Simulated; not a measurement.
# Cu4CrMg, PBE: a self-consistent calculation at fixed positions

Program: an electronic-structure code (development build), plane waves with its own PAW datasets. The cell is a known structure type with other elements put in, then strained and with its atoms displaced. It was generated, and needn't be a real material.

## Input

Lengths are in Å, energies in eV and positions fractional. Keys for the starting density, mixing and convergence are left out.

```yaml
crystal:
  lattice:
    - [0.028213, 3.384115, 3.405302]
    - [3.422618, 0.006692, 3.426824]
    - [3.450313, 3.433332, -0.021004]
  atoms:
    - { symbol: Cu, position: [0.602102, 0.642798, 0.659368] }
    - { symbol: Cu, position: [0.124945, 0.670791, 0.613305] }
    - { symbol: Cu, position: [0.642815, 0.593059, 0.123833] }
    - { symbol: Cu, position: [0.560402, 0.152738, 0.662698] }
    - { symbol: Cr, position: [0.97138, 0.008253, 0.020396] }
    - { symbol: Mg, position: [0.256612, 0.264185, 0.239469] }
kpoints:
  mp_grid: { grid: [5, 5, 5], shift: [0.0, 0.5, 0.0] }
magnetization:
  spin_polarized: false
scf:
  occupations: { method: fermi_dirac }
  lower_state_search: "off"
hamiltonian:
  pseudopotentials: { kind: paw }
  xc: pbe
basis:
  ecutwfc: 420
```

## Result

- Free energy: -31800.2291 eV per cell, -5300.0382 eV per atom (its zero depends on the PAW datasets)
- Energy extrapolated to zero smearing: -31800.0782 eV per cell
- Valence electrons: 100
- k-points at the start of the run: 63
- Spin: not polarised

Electrons near each atom are the smooth valence density's integral over a sphere (radii in Å: Cu 1.40, Cr 1.40, Mg 1.40). The spheres may overlap, only waves up to 11 Å⁻¹ are summed, and the values aren't ionic charges.

| Atom | Electrons |
|---|---|
| Cu 1 | 18.94 |
| Cu 2 | 18.89 |
| Cu 3 | 18.91 |
| Cu 4 | 18.89 |
| Cr 5 | 13.07 |
| Mg 6 | 9.17 |

Long-wave Fourier components of the smooth valence density, as its integral over the cell times exp(-iG·r), in electrons:

| h k l | d, Å | Re | Im |
|---|---|---|---|
| 0 0 1 | 3.985 | -6.49 | 17.3 |
| 1 1 1 | 3.952 | -10.6 | -15.5 |
| 0 1 0 | 3.942 | -11.8 | 14.0 |
| 1 0 0 | 3.909 | -16.2 | 10.8 |
| 1 1 0 | 3.426 | 5.29 | 1.31 |
| 0 1 1 | 3.422 | -2.82 | -2.11 |
| 1 0 1 | 3.405 | 4.54 | 0.47 |
| 1 1 2 | 2.434 | 14.9 | -2.23 |
| 0 1 -1 | 2.430 | 13.6 | -6.95 |
| 1 2 1 | 2.422 | 12.8 | 2.27 |
| 1 0 -1 | 2.421 | 10.6 | 16.6 |
| 2 1 1 | 2.400 | 13.3 | 8.82 |
| 1 -1 0 | 2.394 | 15.6 | -9.33 |
| 1 1 -1 | 2.075 | 20.2 | -19.9 |

This state isn't known to be the ground state.
